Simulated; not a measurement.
# Mo4S8Al, r2SCAN: a self-consistent calculation at fixed positions

Program: an electronic-structure code (development build), plane waves with its own PAW datasets. The cell is strained, with displaced atoms. It was generated, and needn't be a real material.

## Input

Lengths are in Å, energies in eV and positions fractional. Keys for the starting density, mixing and convergence are left out.

```yaml
crystal:
  lattice:
    - [6.971095, -0.037961, 0.057767]
    - [3.413063, 5.705246, -0.017983]
    - [3.482533, 1.830858, 5.696905]
  atoms:
    - { symbol: Mo, position: [0.416195, 0.407205, 0.394416] }
    - { symbol: S, position: [0.599628, 0.653937, 0.598695] }
    - { symbol: S, position: [0.662204, 0.690991, 0.058651] }
    - { symbol: S, position: [0.101663, 0.645393, 0.631009] }
    - { symbol: S, position: [0.634901, 0.103748, 0.642293] }
    - { symbol: Al, position: [0.012666, 0.962218, 0.015481] }
    - { symbol: S, position: [0.152492, 0.150256, 0.580281] }
    - { symbol: S, position: [0.564459, 0.172393, 0.19404] }
    - { symbol: S, position: [0.202586, 0.574401, 0.148676] }
    - { symbol: S, position: [0.141905, 0.116085, 0.142719] }
    - { symbol: Mo, position: [0.37075, 0.417282, 0.837127] }
    - { symbol: Mo, position: [0.82247, 0.385981, 0.38162] }
    - { symbol: Mo, position: [0.405868, 0.813583, 0.374849] }
kpoints:
  mp_grid: { grid: [3, 4, 3], shift: [0.0, 0.0, 0.5] }
magnetization:
  spin_polarized: false
scf:
  occupations: { method: fermi_dirac }
  lower_state_search: "off"
hamiltonian:
  pseudopotentials: { kind: paw }
  xc: r2scan
basis:
  ecutwfc: 500
```

## Result

- Free energy: -27664.8644 eV per cell, -2128.0665 eV per atom (its zero depends on the PAW datasets)
- Energy extrapolated to zero smearing: -27664.7986 eV per cell
- Valence electrons: 107
- k-points at the start of the run: 19
- Spin: not polarised

Electrons near each atom are the smooth valence density's integral over a sphere (radii in Å: Mo 1.40, S 1.32, Al 1.40). The spheres may overlap, only waves up to 11 Å⁻¹ are summed, and the values aren't ionic charges.

| Atom | Electrons |
|---|---|
| Mo 1 | 13.41 |
| S 2 | 5.95 |
| S 3 | 5.52 |
| S 4 | 5.62 |
| S 5 | 5.59 |
| Al 6 | 2.20 |
| S 7 | 5.43 |
| S 8 | 5.75 |
| S 9 | 5.76 |
| S 10 | 5.60 |
| Mo 11 | 12.91 |
| Mo 12 | 12.87 |
| Mo 13 | 13.34 |

Long-wave Fourier components of the smooth valence density, as the integral over the cell of the density times exp(-iG·r), in electrons:

| h k l | d, Å | Re | Im |
|---|---|---|---|
| 0 0 1 | 5.683 | -20.5 | -14.9 |
| 1 0 0 | 5.626 | -23.7 | -13.0 |
| 1 1 1 | 5.582 | -23.2 | 8.77 |
| 0 1 0 | 5.456 | -21.3 | -8.34 |
| 1 0 1 | 4.953 | 9.31 | 0.76 |
| 1 1 0 | 4.853 | 9.52 | 0.31 |
| 0 1 1 | 4.712 | 4.58 | 1.36 |
| 2 1 1 | 3.485 | 3.90 | -3.31 |
| 1 1 2 | 3.457 | 1.86 | 1.02 |
| 0 1 -1 | 3.449 | 3.86 | 1.34 |
| 1 0 -1 | 3.443 | 3.13 | -4.80 |
| 1 -1 0 | 3.372 | 3.87 | 4.23 |
| 1 2 1 | 3.322 | 2.75 | -4.04 |
| 1 0 2 | 2.990 | 5.89 | -10.7 |

This state isn't known to be the ground state.
